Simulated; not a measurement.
# BiKO6Li6, revPBE: a self-consistent calculation at fixed positions

Program: an electronic-structure code (development build), plane waves with its own PAW datasets. The cell is strained, with displaced atoms. It was generated, and needn't be a real material.

## Input

Lengths are in Å, energies in eV and positions fractional. Keys for the starting density, mixing and convergence are left out.

```yaml
crystal:
  lattice:
    - [4.320465, 2.506935, 2.518574]
    - [-4.352724, 2.555338, 2.52604]
    - [0.025789, -5.011071, 2.471143]
  atoms:
    - { symbol: Bi, position: [0.994262, 0.011376, 0.006085] }
    - { symbol: K, position: [0.501119, 0.474195, 0.486628] }
    - { symbol: O, position: [0.26245, 0.89198, 0.244449] }
    - { symbol: O, position: [0.266797, 0.283888, 0.914073] }
    - { symbol: O, position: [0.909415, 0.251387, 0.266771] }
    - { symbol: O, position: [0.755456, 0.125435, 0.720682] }
    - { symbol: O, position: [0.090487, 0.712939, 0.727578] }
    - { symbol: O, position: [0.708487, 0.738187, 0.078195] }
    - { symbol: Li, position: [0.653105, 0.321169, 0.972124] }
    - { symbol: Li, position: [0.002352, 0.659623, 0.344719] }
    - { symbol: Li, position: [0.348186, 0.010816, 0.660752] }
    - { symbol: Li, position: [0.361536, 0.658362, 0.97152] }
    - { symbol: Li, position: [0.012927, 0.367984, 0.658478] }
    - { symbol: Li, position: [0.68549, 0.011582, 0.380238] }
kpoints:
  mp_grid: { grid: [4, 4, 4], shift: [0.0, 0.0, 0.5] }
magnetization:
  spin_polarized: false
scf:
  occupations: { method: methfessel_paxton, width: 0.0274 }
  lower_state_search: "off"
hamiltonian:
  pseudopotentials: { kind: paw }
  xc: revpbe
basis:
  ecutwfc: 420
```

## Result

- Free energy: -18599.5307 eV per cell, -1328.5379 eV per atom (its zero depends on the PAW datasets)
- Energy extrapolated to zero smearing: -18599.5307 eV per cell
- Valence electrons: 78
- k-points at the start of the run: 32
- Spin: not polarised

Electrons near each atom are the smooth valence density's integral over a sphere (radii in Å: Bi 1.40, K 1.40, O 0.95, Li 1.40). The spheres may overlap, only waves up to 11 Å⁻¹ are summed, and the values aren't ionic charges.

| Atom | Electrons |
|---|---|
| Bi 1 | 13.13 |
| K 2 | 7.84 |
| O 3 | 5.65 |
| O 4 | 5.66 |
| O 5 | 5.74 |
| O 6 | 5.71 |
| O 7 | 5.65 |
| O 8 | 5.65 |
| Li 9 | 3.46 |
| Li 10 | 3.18 |
| Li 11 | 3.06 |
| Li 12 | 3.82 |
| Li 13 | 3.85 |
| Li 14 | 3.70 |

Long-wave Fourier components of the smooth valence density, as the integral over the cell of the density times exp(-iG·r), in electrons:

| h k l | d, Å | Re | Im |
|---|---|---|---|
| 0 1 0 | 5.350 | 9.56 | -2.68 |
| 1 0 0 | 5.317 | 11.3 | 0.44 |
| 0 0 1 | 5.287 | 11.3 | 0.39 |
| 0 1 -1 | 4.371 | 6.88 | 3.35 |
| 1 -1 0 | 4.336 | 6.61 | 2.55 |
| 1 0 -1 | 4.329 | 6.76 | -1.28 |
| 1 1 -1 | 3.389 | 12.9 | -1.44 |
| 1 1 0 | 3.382 | 15.0 | 1.04 |
| 1 -1 1 | 3.364 | 14.3 | 0.28 |
| 1 0 1 | 3.353 | 11.0 | -0.77 |
| 0 1 1 | 3.351 | 13.6 | -1.00 |
| 1 -1 -1 | 3.342 | 13.4 | 4.21 |
| 0 2 -1 | 2.684 | -13.4 | 0.38 |
| 0 2 0 | 2.675 | -3.24 | -0.97 |

This state isn't known to be the ground state.
